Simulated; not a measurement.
# Re4N8, PBE: a self-consistent calculation at fixed positions

Program: an electronic-structure code (development build), plane waves with its own PAW datasets. The cell is a slab in vacuum. It was generated, and needn't be a real material.

## Input

Lengths are in Å, energies in eV and positions fractional. Keys for the starting density, mixing and convergence are left out.

```yaml
crystal:
  lattice:
    - [4.889305, 0.0, 0.0]
    - [0.065144, -6.383092, 0.0]
    - [0.0, 0.0, 19.58250666]
  atoms:
    - { symbol: Re, position: [0.375632, 0.338822, 0.52278652] }
    - { symbol: Re, position: [0.511205, 0.827157, 0.56593912] }
    - { symbol: Re, position: [0.875029, 0.646993, 0.4695604] }
    - { symbol: Re, position: [0.777516, 0.168234, 0.43406088] }
    - { symbol: "N", position: [0.193146, 0.02977, 0.53259297] }
    - { symbol: "N", position: [0.695012, 0.524779, 0.56184299] }
    - { symbol: "N", position: [0.028582, 0.965541, 0.47127485] }
    - { symbol: "N", position: [0.551543, 0.439701, 0.44688762] }
    - { symbol: "N", position: [0.210312, 0.64027, 0.5403581] }
    - { symbol: "N", position: [0.68442, 0.146189, 0.54443317] }
    - { symbol: "N", position: [0.018017, 0.345908, 0.46616269] }
    - { symbol: "N", position: [0.604219, 0.854903, 0.45761321] }
kpoints:
  mp_grid: { grid: [4, 3, 1], shift: [0.5, 0.0, 0.0] }
magnetization:
  spin_polarized: false
scf:
  occupations: { method: gaussian, width: 0.0103 }
  lower_state_search: "off"
hamiltonian:
  pseudopotentials: { kind: paw }
  xc: pbe
efield:
  axis: 3
  dipole_correction: true
basis:
  ecutwfc: 420
```

## Result

- Free energy: -46529.3699 eV per cell, -3877.4475 eV per atom (its zero depends on the PAW datasets)
- Energy extrapolated to zero smearing: -46529.3698 eV per cell
- Valence electrons: 100
- k-points at the start of the run: 6
- Spin: not polarised

Electrons near each atom are the smooth valence density's integral over a sphere (radii in Å: Re 1.40, N 1.02). The spheres may overlap, only waves up to 11 Å⁻¹ are summed, and the values aren't ionic charges.

| Atom | Electrons |
|---|---|
| Re 1 | 14.28 |
| Re 2 | 13.70 |
| Re 3 | 14.09 |
| Re 4 | 14.37 |
| N 5 | 4.88 |
| N 6 | 4.73 |
| N 7 | 5.01 |
| N 8 | 5.04 |
| N 9 | 4.85 |
| N 10 | 4.74 |
| N 11 | 5.21 |
| N 12 | 4.87 |

Long-wave Fourier components of the smooth valence density, as the integral over the cell of the density times exp(-iG·r), in electrons:

| h k l | d, Å | Re | Im |
|---|---|---|---|
| 0 0 1 | 19.582 | -94.3 | -0.04 |
| 0 0 2 | 9.791 | 78.4 | 0.17 |
| 0 0 3 | 6.527 | -56.3 | -0.43 |
| 0 1 0 | 6.383 | -2.14 | -1.56 |
| 0 1 1 | 6.069 | -3.04 | 1.56 |
| 0 1 -1 | 6.069 | 8.09 | 1.64 |
| 0 1 2 | 5.347 | 5.84 | -1.72 |
| 0 1 -2 | 5.347 | -12.9 | -1.68 |
| 0 0 4 | 4.896 | 32.5 | 0.84 |
| 1 0 0 | 4.889 | -9.19 | 14.8 |
| 1 0 1 | 4.744 | 14.9 | -20.9 |
| 1 0 -1 | 4.744 | 1.22 | -5.39 |
| 0 1 3 | 4.564 | -5.53 | 2.08 |
| 0 1 -3 | 4.564 | 14.9 | 1.59 |

This state isn't known to be the ground state.
